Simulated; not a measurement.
# Mo2, r2SCAN: a self-consistent calculation at fixed positions

Program: an electronic-structure code (development build), plane waves with its own PAW datasets. The cell matches entry 4001313 of the Crystallography Open Database, at 1.014 times its volume per atom.

## Input

Lengths are in Å, energies in eV and positions fractional. Keys for the starting density, mixing and convergence are left out.

```yaml
crystal:
  lattice:
    - [-1.58023455, 1.58023455, 1.58023455]
    - [1.58023455, -1.58023455, 1.58023455]
    - [3.16046909, 3.16046909, -3.16046909]
  atoms:
    - { symbol: Mo, position: [0.0, 0.0, 0.0] }
    - { symbol: Mo, position: [0.0, 0.0, 0.5] }
kpoints:
  mp_grid: { grid: [8, 8, 4], shift: [0.5, 0.5, 0.0] }
magnetization:
  spin_polarized: false
scf:
  occupations: { method: fermi_dirac }
hamiltonian:
  pseudopotentials: { kind: paw }
  xc: r2scan
basis:
  ecutwfc: 500
```

## Result

- Free energy: -9935.2242 eV per cell, -4967.6121 eV per atom (its zero depends on the PAW datasets)
- Energy extrapolated to zero smearing: -9935.2089 eV per cell
- Valence electrons: 28
- k-points at the start of the run: 50
- Spin: not polarised

Electrons near each atom are the smooth valence density's integral over a sphere (radii in Å: Mo 1.40). The spheres may overlap, only waves up to 11 Å⁻¹ are summed, and the values aren't ionic charges.

| Atom | Electrons |
|---|---|
| Mo 1 | 12.82 |
| Mo 2 | 12.82 |

Long-wave Fourier components of the smooth valence density, as its integral over the cell times exp(-iG·r), in electrons:

| h k l | d, Å | Re | Im |
|---|---|---|---|
| 1 -1 0 | 2.235 | 10.4 | 0.00 |
| 0 1 0 | 2.235 | 10.4 | 0.00 |
| 0 1 -2 | 2.235 | 10.4 | 0.00 |
| 1 0 0 | 2.235 | 10.4 | 0.00 |
| 1 0 -2 | 2.235 | 10.4 | 0.00 |
| 0 0 2 | 2.235 | 10.4 | 0.00 |
| 1 1 -2 | 1.580 | 5.02 | 0.00 |
| 1 -1 2 | 1.580 | 5.02 | 0.00 |
| 1 -1 -2 | 1.580 | 5.02 | 0.00 |
| 0 2 -2 | 1.290 | 2.62 | 0.00 |
| 2 0 -2 | 1.290 | 2.62 | 0.00 |
| 1 -2 0 | 1.290 | 2.62 | 0.00 |
| 1 -2 2 | 1.290 | 2.62 | 0.00 |
| 2 -1 0 | 1.290 | 2.62 | 0.00 |

This state isn't known to be the ground state.
